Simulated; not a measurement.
# Ca2Cl2F, a composed functional: a self-consistent calculation at fixed positions

Program: an electronic-structure code (development build), plane waves with its own PAW datasets. The cell is a crystal's, with a point defect. It was generated, and needn't be a real material.

## Input

Lengths are in Å, energies in eV and positions fractional. Keys for the starting density, mixing and convergence are left out.

```yaml
crystal:
  lattice:
    - [3.934293, -0.023227, 0.007632]
    - [-0.023227, 3.984639, 0.037799]
    - [0.013362, 0.066181, 6.910058]
  atoms:
    - { symbol: Ca, position: [0.230621, 0.259822, 0.20657] }
    - { symbol: Ca, position: [0.747561, 0.745854, 0.775189] }
    - { symbol: Cl, position: [0.278375, 0.190585, 0.644521] }
    - { symbol: Cl, position: [0.768995, 0.751076, 0.365314] }
    - { symbol: F, position: [0.312232, 0.782204, 0.999998] }
kpoints:
  mp_grid: { grid: [3, 3, 2], shift: [0, 0, 0] }
magnetization:
  spin_polarized: false
scf:
  occupations: { method: fermi_dirac, width: 0.0139 }
hamiltonian:
  pseudopotentials: { kind: paw }
  xc:
    exchange: pbe
    correlation: pbe
    exx: { coeff: 0.278, omega: 0.32 }
basis:
  ecutwfc: 420
```

## Result

The hybrid ran on the mesh above. Its free energy and density were then corrected to a 5×5×3 mesh, by adding the change that a PBE run showed between the two meshes.

- Free energy: -6613.3549 eV per cell, -1322.6710 eV per atom (its zero depends on the PAW datasets)
- Valence electrons: 41
- k-points at the start of the run: 10
- Spin: not polarised

Electrons near each atom are the smooth valence density's integral over a sphere (radii in Å: Ca 1.40, Cl 1.28, F 0.96). The spheres may overlap, only waves up to 11 Å⁻¹ are summed, and the values aren't ionic charges.

| Atom | Electrons |
|---|---|
| Ca 1 | 8.32 |
| Ca 2 | 8.37 |
| Cl 3 | 6.29 |
| Cl 4 | 6.28 |
| F 5 | 6.74 |

Long-wave Fourier components of the smooth valence density, as its integral over the cell times exp(-iG·r), in electrons:

| h k l | d, Å | Re | Im |
|---|---|---|---|
| 0 0 1 | 6.909 | 2.57 | 0.45 |
| 0 1 0 | 3.984 | 2.46 | 6.32 |
| 1 0 0 | 3.934 | -1.92 | -5.47 |
| 0 1 1 | 3.480 | -5.75 | 6.09 |
| 0 0 2 | 3.454 | -6.71 | -1.21 |
| 1 0 1 | 3.425 | -7.53 | -8.07 |
| 0 1 -1 | 3.423 | 5.87 | 3.19 |
| 1 0 -1 | 3.413 | 3.65 | -4.48 |
| 1 -1 0 | 2.816 | 11.1 | -0.14 |
| 1 1 0 | 2.783 | -12.3 | -3.75 |
| 0 1 2 | 2.635 | -8.42 | 3.94 |
| 1 -1 -1 | 2.617 | -8.18 | 2.32 |
| 1 0 2 | 2.601 | -11.8 | -4.35 |
| 1 -1 1 | 2.598 | -4.45 | 2.33 |

This state isn't known to be the ground state.
